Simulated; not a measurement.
# Ge8Sm4Li4, PBE: a self-consistent calculation at fixed positions

Program: an electronic-structure code (development build), plane waves with its own PAW datasets. The cell is strained, with displaced atoms. It was generated, and needn't be a real material.

## Input

Lengths are in Å, energies in eV and positions fractional. Keys for the starting density, mixing and convergence are left out.

```yaml
crystal:
  lattice:
    - [7.947732, -0.117612, 0.048635]
    - [-0.059101, 3.897517, 0.020634]
    - [0.065927, 0.05566, 10.689893]
  atoms:
    - { symbol: Ge, position: [0.210569, 0.234442, 0.07825] }
    - { symbol: Ge, position: [0.286715, 0.754887, 0.552753] }
    - { symbol: Ge, position: [0.733884, 0.225489, 0.434717] }
    - { symbol: Ge, position: [0.775553, 0.721839, 0.937901] }
    - { symbol: Ge, position: [0.159346, 0.257777, 0.685459] }
    - { symbol: Ge, position: [0.364635, 0.760114, 0.176787] }
    - { symbol: Ge, position: [0.65831, 0.230912, 0.820671] }
    - { symbol: Ge, position: [0.840535, 0.762709, 0.307393] }
    - { symbol: Sm, position: [0.134661, 0.20288, 0.36741] }
    - { symbol: Sm, position: [0.356668, 0.776154, 0.869845] }
    - { symbol: Sm, position: [0.627723, 0.25281, 0.13959] }
    - { symbol: Sm, position: [0.877366, 0.759899, 0.635304] }
    - { symbol: Li, position: [0.486239, 0.250308, 0.601756] }
    - { symbol: Li, position: [0.023661, 0.731086, 0.123759] }
    - { symbol: Li, position: [0.977466, 0.210906, 0.897823] }
    - { symbol: Li, position: [0.520968, 0.7625, 0.399748] }
kpoints:
  mp_grid: { grid: [3, 5, 2], shift: [0.0, 0.5, 0.0] }
magnetization:
  spin_polarized: false
scf:
  occupations: { method: fermi_dirac }
  lower_state_search: "off"
hamiltonian:
  pseudopotentials: { kind: paw }
  xc: pbe
basis:
  ecutwfc: 420
```

## Result

- Free energy: -68148.4144 eV per cell, -4259.2759 eV per atom (its zero depends on the PAW datasets)
- Energy extrapolated to zero smearing: -68146.7853 eV per cell
- Valence electrons: 188
- k-points at the start of the run: 16
- Spin: not polarised

Electrons near each atom are the smooth valence density's integral over a sphere (radii in Å: Ge 1.40, Sm 1.40, Li 1.40). The spheres may overlap, only waves up to 11 Å⁻¹ are summed, and the values aren't ionic charges.

| Atom | Electrons |
|---|---|
| Ge 1 | 13.08 |
| Ge 2 | 13.03 |
| Ge 3 | 13.06 |
| Ge 4 | 13.04 |
| Ge 5 | 13.01 |
| Ge 6 | 13.08 |
| Ge 7 | 13.04 |
| Ge 8 | 13.07 |
| Sm 9 | 13.71 |
| Sm 10 | 13.67 |
| Sm 11 | 13.71 |
| Sm 12 | 13.66 |
| Li 13 | 2.88 |
| Li 14 | 2.98 |
| Li 15 | 2.92 |
| Li 16 | 2.94 |

Long-wave Fourier components of the smooth valence density, as its integral over the cell times exp(-iG·r), in electrons:

| h k l | d, Å | Re | Im |
|---|---|---|---|
| 0 0 1 | 10.689 | 0.52 | -3.06 |
| 1 0 0 | 7.945 | 0.23 | 0.08 |
| 1 0 1 | 6.415 | -18.9 | 2.63 |
| 1 0 -1 | 6.338 | -20.1 | -0.37 |
| 0 0 2 | 5.344 | -3.07 | -1.10 |
| 1 0 2 | 4.460 | -28.8 | -1.08 |
| 1 0 -2 | 4.409 | 26.9 | -2.19 |
| 2 0 0 | 3.972 | -51.7 | 1.34 |
| 0 1 0 | 3.896 | 9.43 | 0.36 |
| 2 0 1 | 3.739 | -1.38 | -3.92 |
| 2 0 -1 | 3.708 | 2.08 | -1.03 |
| 0 1 1 | 3.673 | -5.71 | -1.85 |
| 0 1 -1 | 3.648 | -0.80 | 3.13 |
| 0 0 3 | 3.563 | -6.56 | 0.38 |

This state isn't known to be the ground state.
